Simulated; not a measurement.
# Sn4Te4, a composed functional: a self-consistent calculation at fixed positions

Program: an electronic-structure code (development build), plane waves with its own PAW datasets. The cell is strained, with displaced atoms. It was generated, and needn't be a real material.

## Input

Lengths are in Å, energies in eV and positions fractional. Keys for the starting density, mixing and convergence are left out.

```yaml
crystal:
  lattice:
    - [-6.510223, 0.039229, 0.022047]
    - [-0.022047, 0.001998, 6.358911]
    - [3.204858, 6.438546, 3.17043]
  atoms:
    - { symbol: Sn, position: [0.949814, 0.011647, 0.967455] }
    - { symbol: Sn, position: [0.509527, 0.535176, 0.014909] }
    - { symbol: Sn, position: [0.757289, 0.745122, 0.572398] }
    - { symbol: Sn, position: [0.26839, 0.345502, 0.451338] }
    - { symbol: Te, position: [0.715697, 0.22433, 0.504548] }
    - { symbol: Te, position: [0.224708, 0.790585, 0.463478] }
    - { symbol: Te, position: [0.969191, 0.550798, 0.984069] }
    - { symbol: Te, position: [0.514282, 0.02509, 0.98842] }
kpoints:
  mp_grid: { grid: [2, 2, 2], shift: [0, 0, 0] }
magnetization:
  spin_polarized: false
scf:
  occupations: { method: fermi_dirac }
hamiltonian:
  pseudopotentials: { kind: paw }
  xc:
    exchange: hjs_pbesol
    correlation: pbesol
    exx: { coeff: 0.164, omega: 0.169 }
basis:
  ecutwfc: 420
```

## Result

The hybrid ran on the mesh above. Its free energy and density were then corrected to a 3×3×3 mesh, by adding the change that a PBEsol run showed between the two meshes.

- Free energy: -51536.9686 eV per cell, -6442.1211 eV per atom (its zero depends on the PAW datasets)
- Valence electrons: 120
- k-points at the start of the run: 8
- Spin: not polarised

Electrons near each atom are the smooth valence density's integral over a sphere (radii in Å: Sn 1.40, Te 1.40). The spheres may overlap, only waves up to 11 Å⁻¹ are summed, and the values aren't ionic charges.

| Atom | Electrons |
|---|---|
| Sn 1 | 12.11 |
| Sn 2 | 11.99 |
| Sn 3 | 12.16 |
| Sn 4 | 12.11 |
| Te 5 | 14.16 |
| Te 6 | 14.07 |
| Te 7 | 14.22 |
| Te 8 | 14.08 |

Long-wave Fourier components of the smooth valence density, as its integral over the cell times exp(-iG·r), in electrons:

| h k l | d, Å | Re | Im |
|---|---|---|---|
| 0 0 1 | 6.457 | 1.66 | 2.60 |
| 1 0 0 | 5.841 | -2.35 | 8.03 |
| 1 0 -1 | 5.785 | 13.6 | 4.70 |
| 0 1 1 | 5.706 | -2.67 | 7.23 |
| 0 1 0 | 5.703 | -0.42 | 5.56 |
| 1 1 0 | 4.564 | 1.30 | 14.6 |
| 1 -1 -1 | 4.533 | 1.15 | -2.79 |
| 1 1 1 | 3.743 | -8.77 | -10.5 |
| 1 -1 0 | 3.724 | -5.85 | -2.42 |
| 1 1 -1 | 3.712 | -9.50 | -0.32 |
| 1 -1 -2 | 3.696 | -9.31 | 5.54 |
| 1 0 1 | 3.611 | -9.84 | 9.71 |
| 1 0 -2 | 3.571 | -18.9 | -0.42 |
| 0 1 2 | 3.566 | 6.43 | 4.35 |

This state isn't known to be the ground state.
